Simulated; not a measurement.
# As6Dy3V2, r2SCAN: a self-consistent calculation at fixed positions

Program: an electronic-structure code (development build), plane waves with its own PAW datasets. The cell is a known structure type with other elements put in, at an estimated volume. It was generated, and needn't be a real material.

## Input

Lengths are in Å, energies in eV and positions fractional. Keys for the starting density, mixing and convergence are left out.

```yaml
crystal:
  lattice:
    - [0.0, 4.349033, 0.0]
    - [4.349033, 0.0, 0.0]
    - [2.174516, 2.174516, -11.256812]
  atoms:
    - { symbol: As, position: [0.9129, 0.4129, 0.1742] }
    - { symbol: As, position: [0.4129, 0.9129, 0.1742] }
    - { symbol: As, position: [0.0871, 0.5871, 0.8258] }
    - { symbol: As, position: [0.5871, 0.0871, 0.8258] }
    - { symbol: Dy, position: [0.0, 0.0, 0.0] }
    - { symbol: V, position: [0.3977, 0.3977, 0.2046] }
    - { symbol: V, position: [0.6023, 0.6023, 0.7954] }
    - { symbol: As, position: [0.3051, 0.3051, 0.3898] }
    - { symbol: As, position: [0.6949, 0.6949, 0.6102] }
    - { symbol: Dy, position: [0.8195, 0.8195, 0.361] }
    - { symbol: Dy, position: [0.1805, 0.1805, 0.639] }
kpoints:
  mp_grid: { grid: [4, 4, 2], shift: [0.5, 0.5, 0.0] }
magnetization:
  spin_polarized: false
scf:
  occupations: { method: fermi_dirac }
  lower_state_search: standard
hamiltonian:
  pseudopotentials: { kind: paw }
  xc: r2scan
basis:
  ecutwfc: 500
```

## Result

- Free energy: -66868.7252 eV per cell, -6078.9750 eV per atom (its zero depends on the PAW datasets)
- Energy extrapolated to zero smearing: -66868.2643 eV per cell
- Valence electrons: 176
- k-points at the start of the run: 16 (the crystal's symmetry wasn't imposed)
- Spin: not polarised

Electrons near each atom are the smooth valence density's integral over a sphere (radii in Å: As 1.40, Dy 1.40, V 1.40). The spheres may overlap, only waves up to 11 Å⁻¹ are summed, and the values aren't ionic charges.

| Atom | Electrons |
|---|---|
| As 1 | 14.64 |
| As 2 | 14.64 |
| As 3 | 14.64 |
| As 4 | 14.64 |
| Dy 5 | 17.91 |
| V 6 | 13.56 |
| V 7 | 13.56 |
| As 8 | 14.54 |
| As 9 | 14.54 |
| Dy 10 | 17.87 |
| Dy 11 | 17.87 |

Long-wave Fourier components of the smooth valence density, as its integral over the cell times exp(-iG·r), in electrons:

| h k l | d, Å | Re | Im |
|---|---|---|---|
| 0 0 1 | 11.257 | 5.84 | 0.00 |
| 0 0 2 | 5.628 | -33.6 | 0.00 |
| 0 1 0 | 4.270 | 3.74 | 0.00 |
| 1 0 0 | 4.270 | 3.72 | 0.00 |
| 0 1 1 | 4.270 | 3.74 | 0.00 |
| 1 0 1 | 4.270 | 3.75 | 0.00 |
| 0 1 -1 | 3.763 | 13.1 | 0.00 |
| 1 0 -1 | 3.763 | 13.1 | 0.00 |
| 0 1 2 | 3.763 | 13.1 | 0.00 |
| 1 0 2 | 3.763 | 13.1 | 0.00 |
| 0 0 3 | 3.752 | -9.23 | 0.00 |
| 0 1 -2 | 3.128 | 31.0 | 0.00 |
| 1 0 -2 | 3.128 | 31.0 | 0.00 |
| 0 1 3 | 3.128 | 31.0 | 0.00 |

This state isn't known to be the ground state.
